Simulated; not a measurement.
# CoF6Pt, PBE: a self-consistent calculation at fixed positions

Program: an electronic-structure code (development build), plane waves with its own PAW datasets. The cell is a known structure type with other elements put in, then strained and with its atoms displaced. It was generated, and needn't be a real material. It carries a charge of +1 e.

## Input

Lengths are in Å, energies in eV and positions fractional. Keys for the starting density, mixing and convergence are left out.

```yaml
crystal:
  lattice:
    - [4.849248, 0.005719, -0.045421]
    - [-2.419671, 4.274688, 0.021483]
    - [-2.464985, 1.421678, 4.602164]
  atoms:
    - { symbol: Co, position: [0.502485, 0.518454, 0.494406] }
    - { symbol: F, position: [0.252174, 0.127178, 0.754353] }
    - { symbol: F, position: [0.885104, 0.367815, 0.758632] }
    - { symbol: F, position: [0.632006, 0.760599, 0.758427] }
    - { symbol: F, position: [0.76199, 0.888255, 0.246979] }
    - { symbol: F, position: [0.119659, 0.631609, 0.247283] }
    - { symbol: F, position: [0.36934, 0.238225, 0.246808] }
    - { symbol: Pt, position: [0.007911, 0.003885, 0.017277] }
kpoints:
  mp_grid: { grid: [5, 5, 4], shift: [0.5, 0.5, 0.0] }
magnetization:
  spin_polarized: true
scf:
  occupations: { method: fermi_dirac }
hamiltonian:
  pseudopotentials: { kind: paw }
  xc: pbe
total_charge: 1
basis:
  ecutwfc: 420
```

## Result

- Free energy: -22500.3022 eV per cell, -2812.5378 eV per atom (its zero depends on the PAW datasets)
- Energy extrapolated to zero smearing: -22500.2260 eV per cell
- Valence electrons: 76
- k-points at the start of the run: 51
- Spin: collinear
- Total spin moment of the cell: about 3.9 μB

Electrons near each atom are the smooth valence density's integral over a sphere (radii in Å: Co 1.39, F 0.96, Pt 1.40). The spheres may overlap, only waves up to 11 Å⁻¹ are summed, and the values aren't ionic charges. The spin moments are the program's own, from other spheres that don't overlap.

| Atom | Electrons | Spin moment, μB |
|---|---|---|
| Co 1 | 16.62 | 2.82 |
| F 2 | 6.68 | 0.10 |
| F 3 | 6.73 | 0.09 |
| F 4 | 6.70 | 0.11 |
| F 5 | 6.77 | 0.10 |
| F 6 | 6.76 | 0.11 |
| F 7 | 6.78 | 0.09 |
| Pt 8 | 18.10 | 0.17 |

Long-wave Fourier components of the smooth valence density, as the integral over the cell of the density times exp(-iG·r), in electrons:

| h k l | d, Å | Re | Im |
|---|---|---|---|
| 0 0 1 | 4.579 | 0.63 | -1.93 |
| 0 1 0 | 4.085 | 0.83 | 0.82 |
| 1 -1 -1 | 4.047 | 0.58 | 0.16 |
| 1 0 0 | 4.018 | 0.27 | -0.55 |
| 0 1 1 | 3.630 | 30.0 | -3.09 |
| 1 0 -1 | 3.624 | 30.0 | 0.65 |
| 1 -1 0 | 3.567 | 29.6 | 1.18 |
| 1 -1 -2 | 2.683 | 17.1 | 2.12 |
| 0 1 -1 | 2.679 | 16.5 | -0.60 |
| 1 0 1 | 2.643 | 16.6 | -1.36 |
| 1 1 0 | 2.461 | 5.76 | -1.49 |
| 1 -2 -1 | 2.456 | 6.09 | 2.89 |
| 2 -1 -1 | 2.424 | 6.19 | 1.15 |
| 1 0 -2 | 2.320 | -3.04 | 2.34 |

This state isn't known to be the ground state.
